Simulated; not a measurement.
# Ag2Pr, PBE: a self-consistent calculation at fixed positions

Program: an electronic-structure code (development build), plane waves with its own PAW datasets. The cell is a known structure type with other elements put in, at an estimated volume. It was generated, and needn't be a real material.

## Input

Lengths are in Å, energies in eV and positions fractional. Keys for the starting density, mixing and convergence are left out.

```yaml
crystal:
  lattice:
    - [4.73816, 0.0, 0.0]
    - [-2.36908, 4.103369, 0.0]
    - [0.0, 0.0, 3.400963]
  atoms:
    - { symbol: Ag, position: [0.3333, 0.6667, 0.46] }
    - { symbol: Ag, position: [0.6667, 0.3333, 0.54] }
    - { symbol: Pr, position: [0.0, 0.0, 0.0] }
kpoints:
  mp_grid: { grid: [5, 5, 5], shift: [0.0, 0.0, 0.0] }
magnetization:
  spin_polarized: false
scf:
  occupations: { method: gaussian, width: 0.0865 }
  lower_state_search: "off"
hamiltonian:
  pseudopotentials: { kind: paw }
  xc: pbe
basis:
  ecutwfc: 420
```

## Result

- Free energy: -22115.5253 eV per cell, -7371.8418 eV per atom (its zero depends on the PAW datasets)
- Energy extrapolated to zero smearing: -22115.4902 eV per cell
- Valence electrons: 51
- k-points at the start of the run: 39
- Spin: not polarised

Electrons near each atom are the smooth valence density's integral over a sphere (radii in Å: Ag 1.40, Pr 1.40). The spheres may overlap, only waves up to 11 Å⁻¹ are summed, and the values aren't ionic charges.

| Atom | Electrons |
|---|---|
| Ag 1 | 18.17 |
| Ag 2 | 18.17 |
| Pr 3 | 10.43 |

Long-wave Fourier components of the smooth valence density, as its integral over the cell times exp(-iG·r), in electrons:

| h k l | d, Å | Re | Im |
|---|---|---|---|
| 0 1 0 | 4.103 | -7.15 | 0.00 |
| 1 0 0 | 4.103 | -7.15 | 0.00 |
| 1 -1 0 | 4.103 | -7.17 | 0.00 |
| 0 0 1 | 3.401 | -20.1 | 0.00 |
| 0 1 1 | 2.619 | 20.3 | 0.00 |
| 0 1 -1 | 2.619 | 10.6 | 0.00 |
| 1 0 1 | 2.619 | 10.6 | 0.00 |
| 1 0 -1 | 2.619 | 20.3 | 0.00 |
| 1 -1 1 | 2.619 | 20.3 | 0.00 |
| 1 -1 -1 | 2.619 | 10.6 | 0.00 |
| 1 1 0 | 2.369 | 24.1 | 0.00 |
| 1 -2 0 | 2.369 | 24.1 | 0.00 |
| 2 -1 0 | 2.369 | 24.1 | 0.00 |
| 0 2 0 | 2.052 | -6.02 | 0.00 |

This state isn't known to be the ground state.
